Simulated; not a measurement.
# Sn2Ni2Co2, HSE06: a self-consistent calculation at fixed positions

Program: an electronic-structure code (development build), plane waves with its own PAW datasets. The cell matches entry 1524150 of the Crystallography Open Database, at 0.985 times its volume per atom.

## Input

Lengths are in Å, energies in eV and positions fractional. Keys for the starting density, mixing and convergence are left out.

```yaml
crystal:
  lattice:
    - [4.09955975, 0.0, 0.0]
    - [-2.04977988, 3.55031825, 0.0]
    - [0.0, 0.0, 5.18216194]
  atoms:
    - { symbol: Sn, position: [0.3333, 0.6667, 0.25] }
    - { symbol: Sn, position: [0.6666, 0.3333, 0.75] }
    - { symbol: Ni, position: [0.3333, 0.6667, 0.75], spin: 2.0 }
    - { symbol: Ni, position: [0.6666, 0.3333, 0.25], spin: 2.0 }
    - { symbol: Co, position: [0.0, 0.0, 0.0], spin: 3.0 }
    - { symbol: Co, position: [0.0, 0.0, 0.5], spin: 3.0 }
kpoints:
  mp_grid: { grid: [5, 5, 4], shift: [0, 0, 0] }
magnetization:
  spin_polarized: true
scf:
  occupations: { method: fermi_dirac }
hamiltonian:
  pseudopotentials: { kind: paw }
  xc: hse06
basis:
  ecutwfc: 420
```

## Result

- Free energy: -33980.5668 eV per cell, -5663.4278 eV per atom (its zero depends on the PAW datasets)
- Energy extrapolated to zero smearing: -33980.5435 eV per cell
- Valence electrons: 98
- k-points at the start of the run: 27
- Spin: collinear
- Total spin moment of the cell: about 2.9 μB

Electrons near each atom are the smooth valence density's integral over a sphere (radii in Å: Sn 1.40, Ni 1.38, Co 1.39). The spheres may overlap, only waves up to 11 Å⁻¹ are summed, and the values aren't ionic charges. The spin moments are the program's own, from other spheres that don't overlap.

| Atom | Electrons | Spin moment, μB |
|---|---|---|
| Sn 1 | 12.74 | -0.03 |
| Sn 2 | 12.74 | -0.03 |
| Ni 3 | 18.27 | 0.00 |
| Ni 4 | 18.27 | 0.00 |
| Co 5 | 16.80 | 1.63 |
| Co 6 | 16.80 | 1.63 |

Long-wave Fourier components of the smooth valence density, as its integral over the cell times exp(-iG·r), in electrons:

| h k l | d, Å | Re | Im |
|---|---|---|---|
| 1 0 0 | 3.550 | 3.23 | -0.01 |
| 1 -1 0 | 3.550 | 3.23 | -0.01 |
| 0 1 0 | 3.550 | 3.25 | 0.00 |
| 1 0 1 | 2.929 | 9.67 | 0.00 |
| 1 0 -1 | 2.929 | -9.67 | 0.00 |
| 1 -1 1 | 2.929 | -9.67 | 0.00 |
| 1 -1 -1 | 2.929 | 9.67 | 0.00 |
| 0 1 1 | 2.929 | -9.68 | 0.00 |
| 0 1 -1 | 2.929 | 9.68 | 0.00 |
| 0 0 2 | 2.591 | -16.4 | 0.00 |
| 1 0 2 | 2.093 | 36.5 | 0.01 |
| 1 0 -2 | 2.093 | 36.5 | 0.01 |
| 1 -1 2 | 2.093 | 36.5 | 0.01 |
| 1 -1 -2 | 2.093 | 36.5 | 0.01 |

This state isn't known to be the ground state.
